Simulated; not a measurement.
# Sb3Hf2Cu, a composed functional: a self-consistent calculation at fixed positions

Program: an electronic-structure code (development build), plane waves with its own PAW datasets. The cell is a crystal's, with a point defect. It was generated, and needn't be a real material.

## Input

Lengths are in Å, energies in eV and positions fractional. Keys for the starting density, mixing and convergence are left out.

```yaml
crystal:
  lattice:
    - [3.948509, -0.005524, -0.011577]
    - [-0.005524, 3.845712, 0.013515]
    - [-0.025372, 0.029619, 8.881621]
  atoms:
    - { symbol: Sb, position: [0.515859, 0.509184, 0.995262] }
    - { symbol: Hf, position: [0.000272, 0.988195, 0.004333] }
    - { symbol: Hf, position: [0.005262, 0.491083, 0.730447] }
    - { symbol: Cu, position: [0.491178, 0.025881, 0.26524] }
    - { symbol: Sb, position: [0.988595, 0.493215, 0.394275] }
    - { symbol: Sb, position: [0.504498, 0.025002, 0.608038] }
kpoints:
  mp_grid: { grid: [3, 3, 1], shift: [0, 0, 0] }
magnetization:
  spin_polarized: false
scf:
  occupations: { method: fermi_dirac }
hamiltonian:
  pseudopotentials: { kind: paw }
  xc: { exchange: pbe, correlation: pbe, exx: { coeff: 0.096 } }
basis:
  ecutwfc: 420
```

## Result

The hybrid ran on the mesh above. Its free energy and density were then corrected to a 5×5×2 mesh, by adding the change that a PBE run showed between the two meshes.

- Free energy: -57523.3306 eV per cell, -9587.2218 eV per atom (its zero depends on the PAW datasets)
- Valence electrons: 116
- k-points at the start of the run: 5
- Spin: not polarised

Electrons near each atom are the smooth valence density's integral over a sphere (radii in Å: Sb 1.40, Hf 1.40, Cu 1.40). The spheres may overlap, only waves up to 11 Å⁻¹ are summed, and the values aren't ionic charges.

| Atom | Electrons |
|---|---|
| Sb 1 | 13.47 |
| Hf 2 | 24.08 |
| Hf 3 | 23.98 |
| Cu 4 | 18.30 |
| Sb 5 | 12.97 |
| Sb 6 | 13.17 |

Long-wave Fourier components of the smooth valence density, as its integral over the cell times exp(-iG·r), in electrons:

| h k l | d, Å | Re | Im |
|---|---|---|---|
| 0 0 1 | 8.881 | 11.9 | 6.07 |
| 0 0 2 | 4.441 | 0.80 | -2.49 |
| 1 0 0 | 3.948 | 13.5 | 0.57 |
| 0 1 0 | 3.846 | 5.11 | -3.74 |
| 1 0 -1 | 3.616 | 8.24 | -21.0 |
| 1 0 1 | 3.600 | 8.23 | 21.7 |
| 0 1 1 | 3.538 | 9.39 | -18.6 |
| 0 1 -1 | 3.520 | 10.7 | 26.5 |
| 0 0 3 | 2.961 | 43.8 | -2.72 |
| 1 0 -2 | 2.959 | 6.60 | -6.32 |
| 1 0 2 | 2.942 | 5.79 | 11.0 |
| 0 1 2 | 2.917 | 9.76 | -6.61 |
| 0 1 -2 | 2.897 | 11.1 | 15.8 |
| 1 -1 0 | 2.759 | -21.8 | -4.45 |

This state isn't known to be the ground state.
